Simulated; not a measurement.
# FeF6Rb2K, PBE +U: a self-consistent calculation at fixed positions

Program: an electronic-structure code (development build), plane waves with its own PAW datasets. The cell is strained, with displaced atoms. It was generated, and needn't be a real material.

## Input

Lengths are in Å, energies in eV and positions fractional. Keys for the starting density, mixing and convergence are left out.

```yaml
crystal:
  lattice:
    - [-0.009004, 4.36603, 4.30449]
    - [4.263029, -0.015875, 4.311361]
    - [4.268487, 4.37836, -0.021333]
  atoms:
    - { symbol: Fe, position: [8.6e-05, 0.992114, 0.00243] }
    - { symbol: F, position: [0.766583, 0.221154, 0.22274] }
    - { symbol: F, position: [0.218623, 0.791697, 0.216064] }
    - { symbol: F, position: [0.213983, 0.784363, 0.779914] }
    - { symbol: F, position: [0.794625, 0.205487, 0.785776] }
    - { symbol: F, position: [0.220209, 0.212432, 0.781255] }
    - { symbol: F, position: [0.787222, 0.779269, 0.221048] }
    - { symbol: Rb, position: [0.250145, 0.255344, 0.237687] }
    - { symbol: Rb, position: [0.748446, 0.745267, 0.759034] }
    - { symbol: K, position: [0.500579, 0.493159, 0.498097] }
kpoints:
  mp_grid: { grid: [4, 4, 4], shift: [0.0, 0.5, 0.0] }
magnetization:
  spin_polarized: true
scf:
  occupations: { method: gaussian, width: 0.121 }
hamiltonian:
  pseudopotentials: { kind: paw }
  xc: pbe
  hubbard:
    projectors: all-electron-ortho-atomic
    sites:
      - { species: Fe, l: d, u_eff: 6.36 }
      - { species: F, l: p, u_eff: 0.0 }
    v: [{ species: [Fe, F], l: [d, p], v: 0.21, r_cut: 2.206 }]
basis:
  ecutwfc: 420
```

## Result

- Free energy: -17409.9720 eV per cell, -1740.9972 eV per atom (its zero depends on the PAW datasets)
- Energy extrapolated to zero smearing: -17409.9720 eV per cell
- Valence electrons: 85
- k-points at the start of the run: 32
- Spin: collinear
- Total spin moment of the cell: about 5.0 μB

Electrons near each atom are the smooth valence density's integral over a sphere (radii in Å: Fe 1.40, F 0.96, Rb 1.40, K 1.40). The spheres may overlap, only waves up to 11 Å⁻¹ are summed, and the values aren't ionic charges. The spin moments are the program's own, from other spheres that don't overlap.

| Atom | Electrons | Spin moment, μB |
|---|---|---|
| Fe 1 | 16.71 | 3.96 |
| F 2 | 6.75 | 0.08 |
| F 3 | 6.75 | 0.08 |
| F 4 | 6.77 | 0.09 |
| F 5 | 6.76 | 0.09 |
| F 6 | 6.75 | 0.08 |
| F 7 | 6.77 | 0.09 |
| Rb 8 | 7.46 | 0.00 |
| Rb 9 | 7.46 | 0.00 |
| K 10 | 7.99 | 0.01 |

Long-wave Fourier components of the smooth valence density, as its integral over the cell times exp(-iG·r), in electrons:

| h k l | d, Å | Re | Im |
|---|---|---|---|
| 0 0 1 | 5.006 | 15.0 | -0.34 |
| 0 1 0 | 4.997 | 14.9 | 0.40 |
| 1 0 0 | 4.987 | 14.4 | -0.05 |
| 1 1 1 | 4.973 | 14.3 | 0.05 |
| 1 0 1 | 4.380 | 21.7 | 0.50 |
| 1 1 0 | 4.319 | 21.4 | 0.96 |
| 0 1 1 | 4.270 | 21.1 | 1.27 |
| 0 1 -1 | 3.085 | 16.0 | 0.19 |
| 2 1 1 | 3.065 | 15.8 | 2.95 |
| 1 -1 0 | 3.059 | 15.9 | -1.63 |
| 1 1 2 | 3.056 | 15.4 | 0.77 |
| 1 0 -1 | 3.042 | 15.2 | -0.93 |
| 1 2 1 | 3.031 | 15.5 | 0.76 |
| 1 0 2 | 2.637 | 2.17 | -0.06 |

This state isn't known to be the ground state.
